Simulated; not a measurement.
# Au2YbSi2, a composed functional: a self-consistent calculation at fixed positions

Program: an electronic-structure code (development build), plane waves with its own PAW datasets. The cell is strained, with displaced atoms. It was generated, and needn't be a real material.

## Input

Lengths are in Å, energies in eV and positions fractional. Keys for the starting density, mixing and convergence are left out.

```yaml
crystal:
  lattice:
    - [0.040361, 4.469237, 0.049994]
    - [4.227158, 0.040361, 0.003553]
    - [2.129595, 2.196199, -5.077697]
  atoms:
    - { symbol: Au, position: [0.758696, 0.244908, 0.491474] }
    - { symbol: Au, position: [0.27018, 0.73782, 0.49311] }
    - { symbol: Yb, position: [0.995428, 0.954895, 0.02041] }
    - { symbol: Si, position: [0.333519, 0.37249, 0.285765] }
    - { symbol: Si, position: [0.608474, 0.556999, 0.729176] }
kpoints:
  mp_grid: { grid: [4, 5, 4], shift: [0.0, 0.0, 0.0] }
magnetization:
  spin_polarized: false
scf:
  occupations: { method: fermi_dirac }
  lower_state_search: "off"
hamiltonian:
  pseudopotentials: { kind: paw }
  xc: { exchange: { slater: 0.36, rpw86: 0.64 }, correlation: pbe }
basis:
  ecutwfc: 420
```

## Result

- Free energy: -41112.5630 eV per cell, -8222.5126 eV per atom (its zero depends on the PAW datasets)
- Energy extrapolated to zero smearing: -41112.4962 eV per cell
- Valence electrons: 70
- k-points at the start of the run: 42
- Spin: not polarised

Electrons near each atom are the smooth valence density's integral over a sphere (radii in Å: Au 1.40, Yb 1.40, Si 1.40). The spheres may overlap, only waves up to 11 Å⁻¹ are summed, and the values aren't ionic charges.

| Atom | Electrons |
|---|---|
| Au 1 | 18.22 |
| Au 2 | 18.20 |
| Yb 3 | 21.96 |
| Si 4 | 3.78 |
| Si 5 | 3.73 |

Long-wave Fourier components of the smooth valence density, as its integral over the cell times exp(-iG·r), in electrons:

| h k l | d, Å | Re | Im |
|---|---|---|---|
| 0 0 1 | 5.104 | -12.2 | -4.13 |
| 1 0 0 | 4.127 | 15.5 | 0.16 |
| 1 0 1 | 4.059 | 17.6 | -2.30 |
| 0 1 0 | 3.907 | 14.2 | 4.52 |
| 0 1 1 | 3.903 | 17.5 | 2.69 |
| 1 1 1 | 3.099 | -5.55 | 3.59 |
| 1 -1 0 | 3.042 | -5.30 | -0.82 |
| 1 0 -1 | 2.737 | 17.3 | 2.64 |
| 1 0 2 | 2.678 | 15.1 | -3.35 |
| 1 1 0 | 2.669 | 35.5 | 3.96 |
| 0 1 -1 | 2.652 | 15.3 | 6.32 |
| 0 1 2 | 2.649 | 16.1 | 0.52 |
| 1 -1 -1 | 2.630 | 34.4 | -5.84 |
| 1 1 2 | 2.630 | 34.9 | 1.81 |

This state isn't known to be the ground state.
